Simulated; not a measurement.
# O4Ba2Zr, PBE: a self-consistent calculation at fixed positions

Program: an electronic-structure code (development build), plane waves with its own PAW datasets. The cell is strained, with displaced atoms. It was generated, and needn't be a real material.

## Input

Lengths are in Å, energies in eV and positions fractional. Keys for the starting density, mixing and convergence are left out.

```yaml
crystal:
  lattice:
    - [0.005206, 4.236273, -0.008659]
    - [4.311659, 0.005206, -0.11295]
    - [2.340934, 2.134731, -6.806409]
  atoms:
    - { symbol: O, position: [0.141157, 0.189946, 0.648546] }
    - { symbol: O, position: [0.83182, 0.833024, 0.335855] }
    - { symbol: Ba, position: [0.303793, 0.333188, 0.321981] }
    - { symbol: Ba, position: [0.63603, 0.685792, 0.662033] }
    - { symbol: Zr, position: [0.006725, 0.973305, 0.988074] }
    - { symbol: O, position: [0.497052, 0.957754, 0.996554] }
    - { symbol: O, position: [0.020884, 0.434622, 0.007302] }
kpoints:
  mp_grid: { grid: [5, 5, 3], shift: [0.0, 0.0, 0.5] }
magnetization:
  spin_polarized: false
scf:
  occupations: { method: fermi_dirac }
  lower_state_search: "off"
hamiltonian:
  pseudopotentials: { kind: paw }
  xc: pbe
basis:
  ecutwfc: 420
```

## Result

- Free energy: -18362.7761 eV per cell, -2623.2537 eV per atom (its zero depends on the PAW datasets)
- Energy extrapolated to zero smearing: -18362.7761 eV per cell
- Valence electrons: 56
- k-points at the start of the run: 38
- Spin: not polarised

Electrons near each atom are the smooth valence density's integral over a sphere (radii in Å: O 0.95, Ba 1.40, Zr 1.40). The spheres may overlap, only waves up to 11 Å⁻¹ are summed, and the values aren't ionic charges.

| Atom | Electrons |
|---|---|
| O 1 | 5.66 |
| O 2 | 5.65 |
| Ba 3 | 7.51 |
| Ba 4 | 7.51 |
| Zr 5 | 10.11 |
| O 6 | 5.68 |
| O 7 | 5.67 |

Long-wave Fourier components of the smooth valence density, as its integral over the cell times exp(-iG·r), in electrons:

| h k l | d, Å | Re | Im |
|---|---|---|---|
| 0 0 1 | 6.739 | 7.69 | -0.12 |
| 0 1 1 | 4.167 | 6.87 | 1.39 |
| 1 0 1 | 4.046 | 6.10 | -1.68 |
| 0 1 0 | 4.041 | 7.60 | 0.48 |
| 1 0 0 | 4.037 | 8.24 | -1.62 |
| 0 0 2 | 3.369 | 7.96 | -0.04 |
| 0 1 2 | 3.195 | 4.04 | 1.96 |
| 1 0 2 | 3.088 | 3.85 | -0.25 |
| 1 0 -1 | 3.076 | 3.77 | -0.43 |
| 0 1 -1 | 3.030 | 4.14 | -0.05 |
| 1 1 1 | 3.024 | 13.1 | 0.54 |
| 1 -1 0 | 3.017 | 13.2 | 5.44 |
| 1 1 2 | 2.801 | -10.9 | -1.93 |
| 1 -1 -1 | 2.789 | -9.04 | 0.83 |

This state isn't known to be the ground state.
